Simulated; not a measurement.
# Pt4, a composed functional: a self-consistent calculation at fixed positions

Program: an electronic-structure code (development build), plane waves with its own PAW datasets. The cell is a known structure type with other elements put in, then strained and with its atoms displaced. It was generated, and needn't be a real material.

## Input

Lengths are in Å, energies in eV and positions fractional. Keys for the starting density, mixing and convergence are left out.

```yaml
crystal:
  lattice:
    - [3.947893, 0.025847, 0.009302]
    - [0.025847, 3.959355, 0.021039]
    - [0.009302, 0.021039, 3.869972]
  atoms:
    - { symbol: Pt, position: [0.993022, 0.946372, 0.962954] }
    - { symbol: Pt, position: [0.941268, 0.473388, 0.637838] }
    - { symbol: Pt, position: [0.418814, 0.016487, 0.489868] }
    - { symbol: Pt, position: [0.455414, 0.459143, 0.976594] }
kpoints:
  mp_grid: { grid: [5, 5, 5], shift: [0.0, 0.5, 0.5] }
magnetization:
  spin_polarized: false
scf:
  occupations: { method: fermi_dirac }
  lower_state_search: "off"
hamiltonian:
  pseudopotentials: { kind: paw }
  xc: { exchange: slater, correlation: lda }
basis:
  ecutwfc: 420
```

## Result

- Free energy: -48976.6339 eV per cell, -12244.1585 eV per atom (its zero depends on the PAW datasets)
- Energy extrapolated to zero smearing: -48976.5346 eV per cell
- Valence electrons: 72
- k-points at the start of the run: 63
- Spin: not polarised

Electrons near each atom are the smooth valence density's integral over a sphere (radii in Å: Pt 1.40). The spheres may overlap, only waves up to 11 Å⁻¹ are summed, and the values aren't ionic charges.

| Atom | Electrons |
|---|---|
| Pt 1 | 17.50 |
| Pt 2 | 17.68 |
| Pt 3 | 17.19 |
| Pt 4 | 17.44 |

Long-wave Fourier components of the smooth valence density, as its integral over the cell times exp(-iG·r), in electrons:

| h k l | d, Å | Re | Im |
|---|---|---|---|
| 0 1 0 | 3.959 | -0.16 | -2.55 |
| 1 0 0 | 3.948 | 1.26 | -4.78 |
| 0 0 1 | 3.870 | 4.13 | 14.1 |
| 1 1 0 | 2.814 | 0.09 | -0.24 |
| 0 1 1 | 2.782 | -3.15 | -4.59 |
| 1 -1 0 | 2.777 | 1.61 | -10.5 |
| 1 0 1 | 2.770 | 0.15 | 8.80 |
| 1 0 -1 | 2.757 | 5.62 | -8.28 |
| 0 1 -1 | 2.753 | -4.73 | 10.1 |
| 1 1 1 | 2.288 | 27.0 | 10.5 |
| 1 1 -1 | 2.264 | 23.4 | 14.3 |
| 1 -1 -1 | 2.261 | 24.7 | 5.98 |
| 1 -1 1 | 2.252 | 27.3 | 0.93 |
| 0 2 0 | 1.980 | 22.4 | 7.75 |

This state isn't known to be the ground state.
